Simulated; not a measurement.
# Sn4Cu4Gd3, LDA: a self-consistent calculation at fixed positions

Program: an electronic-structure code (development build), plane waves with its own PAW datasets. The cell is strained, with displaced atoms. It was generated, and needn't be a real material.

## Input

Lengths are in Å, energies in eV and positions fractional. Keys for the starting density, mixing and convergence are left out.

```yaml
crystal:
  lattice:
    - [0.05327, -0.001039, 4.677892]
    - [0.076754, -6.971636, 0.001613]
    - [7.561743, 3.404915, -2.252019]
  atoms:
    - { symbol: Sn, position: [0.505372, 0.79172, 0.993379] }
    - { symbol: Sn, position: [0.476339, 0.180289, 0.996858] }
    - { symbol: Cu, position: [0.332423, 0.159627, 0.653482] }
    - { symbol: Cu, position: [0.688862, 0.846966, 0.345548] }
    - { symbol: Cu, position: [0.324951, 0.509469, 0.653438] }
    - { symbol: Cu, position: [0.646526, 0.488393, 0.361943] }
    - { symbol: Gd, position: [0.028231, 0.516778, 0.002317] }
    - { symbol: Gd, position: [0.12044, 0.128288, 0.272802] }
    - { symbol: Gd, position: [0.853274, 0.876704, 0.756166] }
    - { symbol: Sn, position: [0.237856, 0.710845, 0.434169] }
    - { symbol: Sn, position: [0.766911, 0.26506, 0.56127] }
kpoints:
  mp_grid: { grid: [4, 3, 3], shift: [0.0, 0.5, 0.0] }
magnetization:
  spin_polarized: false
scf:
  occupations: { method: fermi_dirac }
  lower_state_search: "off"
hamiltonian:
  pseudopotentials: { kind: paw }
  xc: lda
basis:
  ecutwfc: 420
```

## Result

- Free energy: -77105.8804 eV per cell, -7009.6255 eV per atom (its zero depends on the PAW datasets)
- Energy extrapolated to zero smearing: -77104.5249 eV per cell
- Valence electrons: 186
- k-points at the start of the run: 19
- Spin: not polarised

Electrons near each atom are the smooth valence density's integral over a sphere (radii in Å: Sn 1.40, Cu 1.40, Gd 1.40). The spheres may overlap, only waves up to 11 Å⁻¹ are summed, and the values aren't ionic charges.

| Atom | Electrons |
|---|---|
| Sn 1 | 12.49 |
| Sn 2 | 12.41 |
| Cu 3 | 18.52 |
| Cu 4 | 18.48 |
| Cu 5 | 18.50 |
| Cu 6 | 18.50 |
| Gd 7 | 15.85 |
| Gd 8 | 15.81 |
| Gd 9 | 15.79 |
| Sn 10 | 12.36 |
| Sn 11 | 12.40 |

Long-wave Fourier components of the smooth valence density, as the integral over the cell of the density times exp(-iG·r), in electrons:

| h k l | d, Å | Re | Im |
|---|---|---|---|
| 0 0 1 | 7.624 | -26.1 | 1.36 |
| 0 1 0 | 6.392 | -5.10 | 1.08 |
| 0 1 -1 | 6.288 | -3.65 | 5.27 |
| 1 0 0 | 4.500 | -20.0 | -2.80 |
| 1 0 -1 | 4.443 | -10.3 | -0.07 |
| 0 1 1 | 4.150 | 15.6 | 4.54 |
| 0 1 -2 | 4.065 | 11.7 | -1.46 |
| 1 1 -1 | 3.884 | 8.04 | 5.47 |
| 1 -1 0 | 3.884 | 19.3 | 5.88 |
| 0 0 2 | 3.812 | 1.68 | 6.49 |
| 1 1 0 | 3.505 | -15.2 | 7.63 |
| 0 2 -1 | 3.485 | 0.73 | -1.02 |
| 1 0 1 | 3.482 | 27.7 | -4.41 |
| 1 -1 1 | 3.470 | -19.1 | -1.94 |

This state isn't known to be the ground state. Spin polarisation was switched off, and a magnetic state may lie much lower.
